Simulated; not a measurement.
# Cs2S4Ag6, LDA: a self-consistent calculation at fixed positions

Program: an electronic-structure code (development build), plane waves with its own PAW datasets. The cell is a slab in vacuum. It was generated, and needn't be a real material.

## Input

Lengths are in Å, energies in eV and positions fractional. Keys for the starting density, mixing and convergence are left out.

```yaml
crystal:
  lattice:
    - [9.529491, 0.0, 0.0]
    - [-0.891815, 4.059366, 0.0]
    - [0.0, 0.0, 22.82483901]
  atoms:
    - { symbol: Cs, position: [0.797931, 0.002491, 0.45338693] }
    - { symbol: Cs, position: [0.661157, 0.404468, 0.62058907] }
    - { symbol: S, position: [0.97366, 0.093724, 0.59454723] }
    - { symbol: S, position: [0.52357, 0.349671, 0.4880584] }
    - { symbol: Ag, position: [0.066771, 0.603421, 0.55397712] }
    - { symbol: Ag, position: [0.410619, 0.80147, 0.5348273] }
    - { symbol: Ag, position: [0.549619, 0.321033, 0.37240131] }
    - { symbol: Ag, position: [0.353103, 0.695359, 0.40008454] }
    - { symbol: Ag, position: [0.245646, 0.195108, 0.60107249] }
    - { symbol: Ag, position: [0.242057, 0.152255, 0.46584948] }
    - { symbol: S, position: [0.394307, 0.790045, 0.62759869] }
    - { symbol: S, position: [0.085761, 0.568869, 0.44221874] }
kpoints:
  mp_grid: { grid: [2, 5, 1], shift: [0.5, 0.5, 0.0] }
magnetization:
  spin_polarized: false
scf:
  occupations: { method: fermi_dirac }
  lower_state_search: "off"
hamiltonian:
  pseudopotentials: { kind: paw }
  xc: lda
efield:
  axis: 3
  dipole_correction: true
  amplitude: 0.271
basis:
  ecutwfc: 420
```

## Result

- Free energy: -59237.0737 eV per cell, -4936.4228 eV per atom (its zero depends on the PAW datasets)
- Energy extrapolated to zero smearing: -59236.9723 eV per cell
- Valence electrons: 156
- k-points at the start of the run: 5
- Spin: not polarised

Electrons near each atom are the smooth valence density's integral over a sphere (radii in Å: Cs 1.40, S 1.32, Ag 1.40). The spheres may overlap, only waves up to 11 Å⁻¹ are summed, and the values aren't ionic charges.

| Atom | Electrons |
|---|---|
| Cs 1 | 6.69 |
| Cs 2 | 6.70 |
| S 3 | 5.29 |
| S 4 | 5.23 |
| Ag 5 | 18.15 |
| Ag 6 | 18.37 |
| Ag 7 | 17.92 |
| Ag 8 | 17.97 |
| Ag 9 | 18.06 |
| Ag 10 | 18.07 |
| S 11 | 5.47 |
| S 12 | 5.21 |

Long-wave Fourier components of the smooth valence density, as its integral over the cell times exp(-iG·r), in electrons:

| h k l | d, Å | Re | Im |
|---|---|---|---|
| 0 0 1 | 22.825 | -133 | 1.36 |
| 0 0 2 | 11.412 | 77.4 | -3.35 |
| 1 0 0 | 9.307 | -26.9 | -52.7 |
| 1 0 1 | 8.618 | 24.6 | 63.9 |
| 1 0 -1 | 8.618 | 13.5 | 31.5 |
| 0 0 3 | 7.608 | -15.6 | 6.08 |
| 1 0 2 | 7.213 | -9.30 | -58.4 |
| 1 0 -2 | 7.213 | 7.49 | -10.2 |
| 1 0 3 | 5.891 | -7.42 | 36.4 |
| 1 0 -3 | 5.891 | -22.3 | -3.93 |
| 0 0 4 | 5.706 | -25.9 | -8.86 |
| 1 0 4 | 4.865 | 14.2 | -5.92 |
| 1 0 -4 | 4.865 | 21.6 | 8.27 |
| 2 0 0 | 4.654 | -0.87 | 4.73 |

This state isn't known to be the ground state.
